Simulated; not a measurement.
# F2O2KAm, a composed functional: a self-consistent calculation at fixed positions

Program: an electronic-structure code (development build), plane waves with its own PAW datasets. The cell matches entry 4124620 of the Crystallography Open Database, at 1.015 times its volume per atom.

## Input

Lengths are in Å, energies in eV and positions fractional. Keys for the starting density, mixing and convergence are left out.

```yaml
crystal:
  lattice:
    - [1.319033, -4.029619, 0.0]
    - [0.0, 2.23069, -3.605789]
    - [5.495701, 4.029619, 0.0]
  atoms:
    - { symbol: F, position: [0.356, 0.644, 0.068] }
    - { symbol: F, position: [0.644, 0.356, 0.932] }
    - { symbol: O, position: [0.102, 0.898, 0.306] }
    - { symbol: O, position: [0.898, 0.102, 0.694] }
    - { symbol: K, position: [0.5, 0.5, 0.5] }
    - { symbol: Am, position: [0.0, 0.0, 0.0], spin: 6.0 }
kpoints:
  mp_grid: { grid: [5, 5, 3], shift: [0, 0, 0] }
magnetization:
  spin_polarized: true
scf:
  occupations: { method: fermi_dirac }
hamiltonian:
  pseudopotentials: { kind: paw }
  xc:
    exchange: hjs_pbesol
    correlation: pbesol
    exx: { coeff: 0.272, omega: 0.247 }
basis:
  ecutwfc: 420
```

## Result

- Free energy: -19730.5345 eV per cell, -3288.4224 eV per atom (its zero depends on the PAW datasets)
- Energy extrapolated to zero smearing: -19730.5345 eV per cell
- Valence electrons: 52
- k-points at the start of the run: 24
- Spin: collinear
- Total spin moment of the cell: about 4.0 μB

Electrons near each atom are the smooth valence density's integral over a sphere (radii in Å: F 0.96, O 0.95, K 1.40, Am 1.40). The spheres may overlap, only waves up to 11 Å⁻¹ are summed, and the values aren't ionic charges. The spin moments are the program's own, from other spheres that don't overlap.

| Atom | Electrons | Spin moment, μB |
|---|---|---|
| F 1 | 6.75 | 0.01 |
| F 2 | 6.75 | 0.01 |
| O 3 | 5.64 | -0.43 |
| O 4 | 5.64 | -0.43 |
| K 5 | 7.87 | -0.01 |
| Am 6 | 14.64 | 4.03 |

Long-wave Fourier components of the smooth valence density, as the integral over the cell of the density times exp(-iG·r), in electrons:

| h k l | d, Å | Re | Im |
|---|---|---|---|
| 0 0 1 | 6.360 | 14.6 | 0.00 |
| 1 -1 -1 | 3.606 | 4.78 | 0.00 |
| 0 1 0 | 3.606 | 4.78 | 0.00 |
| 1 0 0 | 3.606 | 4.78 | 0.00 |
| 1 0 -1 | 3.427 | 15.4 | 0.00 |
| 0 1 1 | 3.427 | 15.4 | 0.00 |
| 1 -1 0 | 3.427 | 15.4 | 0.00 |
| 0 0 2 | 3.180 | 14.6 | 0.00 |
| 1 -1 -2 | 2.910 | -3.91 | 0.00 |
| 0 1 -1 | 2.910 | -3.91 | 0.00 |
| 1 0 1 | 2.910 | -3.91 | 0.00 |
| 0 1 2 | 2.646 | -3.40 | 0.00 |
| 1 0 -2 | 2.646 | -3.40 | 0.00 |
| 1 -1 1 | 2.646 | -3.40 | 0.00 |

This state isn't known to be the ground state. An open f shell has many self-consistent states, and a run often ends in a higher one.
